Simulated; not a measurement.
# S4Li2Cr2, a composed functional: a self-consistent calculation at fixed positions

Program: an electronic-structure code (development build), plane waves with its own PAW datasets. The cell is disordered. It was generated, and needn't be a real material.

## Input

Lengths are in Å, energies in eV and positions fractional. Keys for the starting density, mixing and convergence are left out.

```yaml
crystal:
  lattice:
    - [5.459401, -0.402293, 0.264994]
    - [0.285019, 5.119875, -0.701157]
    - [0.19405, 0.373877, 4.641955]
  atoms:
    - { symbol: S, position: [0.753979, 0.34074, 0.616068] }
    - { symbol: S, position: [0.287168, 0.630298, 0.980238] }
    - { symbol: S, position: [0.376069, 0.122402, 0.740353] }
    - { symbol: S, position: [0.340241, 0.593254, 0.473616] }
    - { symbol: Li, position: [0.881694, 0.934277, 0.800703] }
    - { symbol: Li, position: [0.564419, 0.067387, 0.228116] }
    - { symbol: Cr, position: [0.746862, 0.562699, 0.149455] }
    - { symbol: Cr, position: [0.081466, 0.007507, 0.29292] }
kpoints:
  mp_grid: { grid: [4, 4, 4], shift: [0.5, 0.5, 0.0] }
magnetization:
  spin_polarized: false
scf:
  occupations: { method: gaussian, width: 0.027 }
  lower_state_search: "off"
hamiltonian:
  pseudopotentials: { kind: paw }
  xc: { exchange: { b88: 0.73, rpw86: 0.27 }, correlation: pbe }
basis:
  ecutwfc: 420
```

## Result

- Free energy: -10817.1987 eV per cell, -1352.1498 eV per atom (its zero depends on the PAW datasets)
- Energy extrapolated to zero smearing: -10817.1973 eV per cell
- Valence electrons: 58
- k-points at the start of the run: 32
- Spin: not polarised

Electrons near each atom are the smooth valence density's integral over a sphere (radii in Å: S 1.32, Li 1.40, Cr 1.40). The spheres may overlap, only waves up to 11 Å⁻¹ are summed, and the values aren't ionic charges.

| Atom | Electrons |
|---|---|
| S 1 | 5.28 |
| S 2 | 5.28 |
| S 3 | 5.22 |
| S 4 | 5.27 |
| Li 5 | 2.83 |
| Li 6 | 2.87 |
| Cr 7 | 12.97 |
| Cr 8 | 12.92 |

Long-wave Fourier components of the smooth valence density, as the integral over the cell of the density times exp(-iG·r), in electrons:

| h k l | d, Å | Re | Im |
|---|---|---|---|
| 1 0 0 | 5.460 | 3.19 | 1.78 |
| 0 1 0 | 5.167 | -0.65 | 2.90 |
| 0 0 1 | 4.638 | 1.39 | -13.7 |
| 1 -1 0 | 3.791 | 8.58 | -12.7 |
| 1 1 0 | 3.716 | 10.0 | -10.8 |
| 1 0 1 | 3.689 | 1.96 | -2.32 |
| 0 1 -1 | 3.543 | -11.2 | 6.32 |
| 1 0 -1 | 3.399 | -4.26 | 12.2 |
| 0 1 1 | 3.367 | -0.59 | 4.15 |
| 1 -1 1 | 3.083 | -7.33 | -12.6 |
| 1 1 1 | 2.928 | -16.2 | -5.91 |
| 1 1 -1 | 2.873 | 5.26 | 2.35 |
| 1 -1 -1 | 2.808 | 8.49 | 5.89 |
| 2 0 0 | 2.730 | -7.79 | -2.06 |

This state isn't known to be the ground state. Spin polarisation was switched off, and a magnetic state may lie much lower.
